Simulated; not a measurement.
# Ru5Er, a composed functional: a self-consistent calculation at fixed positions

Program: an electronic-structure code (development build), plane waves with its own PAW datasets. The cell is a known structure type with other elements put in, at an estimated volume. It was generated, and needn't be a real material.

## Input

Lengths are in Å, energies in eV and positions fractional. Keys for the starting density, mixing and convergence are left out.

```yaml
crystal:
  lattice:
    - [5.063838, 0.0, 0.0]
    - [-2.531919, 4.385415, 0.0]
    - [0.0, 0.0, 4.135363]
  atoms:
    - { symbol: Ru, position: [0.3333, 0.6667, 0.0] }
    - { symbol: Ru, position: [0.6666, 0.3333, 0.0] }
    - { symbol: Er, position: [0.0, 0.0, 0.0] }
    - { symbol: Ru, position: [0.5, 0.0, 0.5] }
    - { symbol: Ru, position: [0.5, 0.5, 0.5] }
    - { symbol: Ru, position: [0.0, 0.5, 0.5] }
kpoints:
  mp_grid: { grid: [4, 4, 4], shift: [0.0, 0.0, 0.0] }
magnetization:
  spin_polarized: false
scf:
  occupations: { method: fermi_dirac }
  lower_state_search: "off"
hamiltonian:
  pseudopotentials: { kind: paw }
  xc: { exchange: slater, correlation: pbe }
basis:
  ecutwfc: 420
```

## Result

- Free energy: -40329.2089 eV per cell, -6721.5348 eV per atom (its zero depends on the PAW datasets)
- Energy extrapolated to zero smearing: -40328.8627 eV per cell
- Valence electrons: 102
- k-points at the start of the run: 21
- Spin: not polarised

Electrons near each atom are the smooth valence density's integral over a sphere (radii in Å: Ru 1.40, Er 1.40). The spheres may overlap, only waves up to 11 Å⁻¹ are summed, and the values aren't ionic charges.

| Atom | Electrons |
|---|---|
| Ru 1 | 15.55 |
| Ru 2 | 15.55 |
| Er 3 | 20.12 |
| Ru 4 | 15.63 |
| Ru 5 | 15.63 |
| Ru 6 | 15.63 |

Long-wave Fourier components of the smooth valence density, as its integral over the cell times exp(-iG·r), in electrons:

| h k l | d, Å | Re | Im |
|---|---|---|---|
| 0 1 0 | 4.385 | -7.15 | 0.00 |
| 1 0 0 | 4.385 | -7.15 | 0.00 |
| 1 -1 0 | 4.385 | -7.15 | 0.00 |
| 0 0 1 | 4.135 | 5.18 | 0.00 |
| 0 1 1 | 3.009 | 14.5 | 0.00 |
| 0 1 -1 | 3.009 | 14.5 | 0.00 |
| 1 0 1 | 3.009 | 14.5 | 0.00 |
| 1 0 -1 | 3.009 | 14.5 | 0.00 |
| 1 -1 1 | 3.009 | 14.5 | 0.00 |
| 1 -1 -1 | 3.009 | 14.5 | 0.00 |
| 1 1 0 | 2.532 | 20.7 | 0.01 |
| 1 -2 0 | 2.532 | 20.7 | 0.01 |
| 2 -1 0 | 2.532 | 20.7 | 0.01 |
| 0 2 0 | 2.193 | 24.4 | 0.00 |

This state isn't known to be the ground state.
